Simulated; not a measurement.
# Pd2Cr2S4, PBE: a self-consistent calculation at fixed positions

Program: an electronic-structure code (development build), plane waves with its own PAW datasets. The cell is disordered. It was generated, and needn't be a real material.

## Input

Lengths are in Å, energies in eV and positions fractional. Keys for the starting density, mixing and convergence are left out.

```yaml
crystal:
  lattice:
    - [4.400623, 0.506243, -1.38572]
    - [-0.866727, 5.384103, -0.561451]
    - [-0.295317, 1.385379, 6.27061]
  atoms:
    - { symbol: Pd, position: [0.604955, 0.456799, 0.514769] }
    - { symbol: Pd, position: [0.843038, 0.312053, 0.181719] }
    - { symbol: Cr, position: [0.121936, 0.764082, 0.014108] }
    - { symbol: Cr, position: [0.164424, 0.286414, 0.864431] }
    - { symbol: S, position: [0.803779, 0.822926, 0.284675] }
    - { symbol: S, position: [0.548913, 0.653141, 0.852819] }
    - { symbol: S, position: [0.384908, 0.08415, 0.288923] }
    - { symbol: S, position: [0.194736, 0.959395, 0.598498] }
kpoints:
  mp_grid: { grid: [4, 4, 3], shift: [0.5, 0.0, 0.0] }
magnetization:
  spin_polarized: false
scf:
  occupations: { method: fermi_dirac }
  lower_state_search: "off"
hamiltonian:
  pseudopotentials: { kind: paw }
  xc: pbe
basis:
  ecutwfc: 420
```

## Result

- Free energy: -24303.9833 eV per cell, -3037.9979 eV per atom (its zero depends on the PAW datasets)
- Energy extrapolated to zero smearing: -24303.7807 eV per cell
- Valence electrons: 88
- k-points at the start of the run: 24
- Spin: not polarised

Electrons near each atom are the smooth valence density's integral over a sphere (radii in Å: Pd 1.40, Cr 1.40, S 1.32). The spheres may overlap, only waves up to 11 Å⁻¹ are summed, and the values aren't ionic charges.

| Atom | Electrons |
|---|---|
| Pd 1 | 17.03 |
| Pd 2 | 17.09 |
| Cr 3 | 12.90 |
| Cr 4 | 12.82 |
| S 5 | 5.17 |
| S 6 | 5.21 |
| S 7 | 5.23 |
| S 8 | 5.17 |

Long-wave Fourier components of the smooth valence density, as its integral over the cell times exp(-iG·r), in electrons:

| h k l | d, Å | Re | Im |
|---|---|---|---|
| 0 0 1 | 6.064 | 8.05 | -7.55 |
| 0 1 0 | 5.441 | -14.8 | -11.6 |
| 1 0 0 | 4.409 | 6.38 | 2.06 |
| 0 1 1 | 4.319 | 1.01 | 0.22 |
| 1 0 -1 | 4.253 | 4.63 | -9.01 |
| 0 1 -1 | 3.826 | 9.06 | 5.34 |
| 1 1 0 | 3.471 | 14.5 | -15.9 |
| 1 -1 -1 | 3.452 | -8.57 | -5.86 |
| 1 -1 0 | 3.382 | 0.81 | -12.3 |
| 1 1 -1 | 3.258 | -5.99 | 11.3 |
| 1 0 1 | 3.132 | 35.9 | -17.1 |
| 0 0 2 | 3.032 | 7.50 | -1.13 |
| 1 0 -2 | 2.968 | -17.5 | -3.00 |
| 1 1 1 | 2.815 | -7.69 | -2.25 |

This state isn't known to be the ground state.
